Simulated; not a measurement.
# Au2Na2Sb2, PBE: a self-consistent calculation at fixed positions

Program: an electronic-structure code (development build), plane waves with its own PAW datasets. The cell is a known structure type with other elements put in, then strained and with its atoms displaced. It was generated, and needn't be a real material.

## Input

Lengths are in Å, energies in eV and positions fractional. Keys for the starting density, mixing and convergence are left out.

```yaml
crystal:
  lattice:
    - [2.294341, 3.939321, -0.065778]
    - [-2.234113, 3.904549, -0.029167]
    - [-0.068145, -0.10203, 8.434162]
  atoms:
    - { symbol: Au, position: [0.022923, 0.041726, 0.001258] }
    - { symbol: Au, position: [0.034138, 0.937626, 0.532109] }
    - { symbol: Na, position: [0.351435, 0.313251, 0.234961] }
    - { symbol: Na, position: [0.708549, 0.607632, 0.787692] }
    - { symbol: Sb, position: [0.315875, 0.322022, 0.758171] }
    - { symbol: Sb, position: [0.603463, 0.660935, 0.291332] }
kpoints:
  mp_grid: { grid: [5, 5, 2], shift: [0.0, 0.0, 0.0] }
magnetization:
  spin_polarized: false
scf:
  occupations: { method: fermi_dirac, width: 0.0252 }
  lower_state_search: "off"
hamiltonian:
  pseudopotentials: { kind: paw }
  xc: pbe
basis:
  ecutwfc: 420
```

## Result

- Free energy: -42237.6142 eV per cell, -7039.6024 eV per atom (its zero depends on the PAW datasets)
- Energy extrapolated to zero smearing: -42237.6090 eV per cell
- Valence electrons: 86
- k-points at the start of the run: 26
- Spin: not polarised

Electrons near each atom are the smooth valence density's integral over a sphere (radii in Å: Au 1.40, Na 1.40, Sb 1.40). The spheres may overlap, only waves up to 11 Å⁻¹ are summed, and the values aren't ionic charges.

| Atom | Electrons |
|---|---|
| Au 1 | 17.66 |
| Au 2 | 17.61 |
| Na 3 | 8.63 |
| Na 4 | 8.65 |
| Sb 5 | 13.04 |
| Sb 6 | 13.02 |

Long-wave Fourier components of the smooth valence density, as its integral over the cell times exp(-iG·r), in electrons:

| h k l | d, Å | Re | Im |
|---|---|---|---|
| 0 0 1 | 8.431 | 0.31 | 3.66 |
| 0 0 2 | 4.216 | -6.49 | 2.68 |
| 1 0 0 | 3.947 | 8.93 | -7.21 |
| 1 1 0 | 3.921 | 12.5 | -6.01 |
| 0 1 0 | 3.896 | 7.93 | -1.00 |
| 1 0 -1 | 3.611 | -1.92 | -8.82 |
| 1 1 -1 | 3.588 | 3.83 | -3.35 |
| 1 0 1 | 3.539 | 4.77 | 8.53 |
| 0 1 1 | 3.539 | 5.78 | -10.2 |
| 0 1 -1 | 3.534 | -4.95 | -11.1 |
| 1 1 1 | 3.523 | -7.11 | -7.84 |
| 1 0 -2 | 2.919 | 42.9 | 7.28 |
| 1 1 -2 | 2.906 | 24.5 | 4.09 |
| 0 1 2 | 2.864 | 30.8 | -4.07 |

This state isn't known to be the ground state.
